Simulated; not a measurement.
# KZn4As3, a composed functional: a self-consistent calculation at fixed positions

Program: an electronic-structure code (development build), plane waves with its own PAW datasets. The cell is a known structure type with other elements put in, at an estimated volume. It was generated, and needn't be a real material.

## Input

Lengths are in Å, energies in eV and positions fractional. Keys for the starting density, mixing and convergence are left out.

```yaml
crystal:
  lattice:
    - [4.163465, 0.0, 0.0]
    - [-2.081732, 3.605667, 0.0]
    - [0.0, -2.403775, 11.727223]
  atoms:
    - { symbol: K, position: [0.5, 0.0, 0.5] }
    - { symbol: Zn, position: [0.30324, 0.60648, 0.90972] }
    - { symbol: Zn, position: [0.69676, 0.39352, 0.09028] }
    - { symbol: Zn, position: [0.08656, 0.17312, 0.25968] }
    - { symbol: Zn, position: [0.91344, 0.82688, 0.74032] }
    - { symbol: As, position: [0.23407, 0.46814, 0.70221] }
    - { symbol: As, position: [0.76593, 0.53186, 0.29779] }
    - { symbol: As, position: [0.0, 0.0, 0.0] }
kpoints:
  mp_grid: { grid: [3, 3, 1], shift: [0, 0, 0] }
magnetization:
  spin_polarized: false
scf:
  occupations: { method: fermi_dirac, width: 0.1205 }
hamiltonian:
  pseudopotentials: { kind: paw }
  xc: { preset: r2scan0, exx: 0.143 }
basis:
  ecutwfc: 500
```

## Result

The hybrid ran on the mesh above. Its free energy and density were then corrected to a 5×5×2 mesh, by adding the change that an r2SCAN run showed between the two meshes.

- Free energy: -29437.2037 eV per cell, -3679.6505 eV per atom (its zero depends on the PAW datasets)
- Valence electrons: 102
- k-points at the start of the run: 4
- Spin: not polarised

Electrons near each atom are the smooth valence density's integral over a sphere (radii in Å: K 1.40, Zn 1.40, As 1.40). The spheres may overlap, only waves up to 11 Å⁻¹ are summed, and the values aren't ionic charges.

| Atom | Electrons |
|---|---|
| K 1 | 7.80 |
| Zn 2 | 11.23 |
| Zn 3 | 11.23 |
| Zn 4 | 11.32 |
| Zn 5 | 11.32 |
| As 6 | 14.30 |
| As 7 | 14.30 |
| As 8 | 14.21 |

Long-wave Fourier components of the smooth valence density, as its integral over the cell times exp(-iG·r), in electrons:

| h k l | d, Å | Re | Im |
|---|---|---|---|
| 0 0 1 | 11.727 | 15.6 | 0.00 |
| 0 0 2 | 5.864 | -13.7 | 0.00 |
| 0 0 3 | 3.909 | 25.1 | 0.00 |
| 0 1 -1 | 3.587 | 17.4 | 0.00 |
| 1 -1 0 | 3.587 | 17.4 | 0.00 |
| 1 0 0 | 3.587 | 17.4 | 0.00 |
| 0 1 0 | 3.532 | -10.8 | 0.00 |
| 1 -1 1 | 3.532 | -10.8 | 0.00 |
| 1 0 -1 | 3.532 | -10.8 | 0.00 |
| 0 1 -2 | 3.336 | 30.2 | 0.00 |
| 1 -1 -1 | 3.336 | 30.2 | 0.00 |
| 1 0 1 | 3.336 | 30.2 | 0.00 |
| 0 1 1 | 3.209 | -17.9 | 0.00 |
| 1 -1 2 | 3.209 | -17.9 | 0.00 |

This state isn't known to be the ground state.
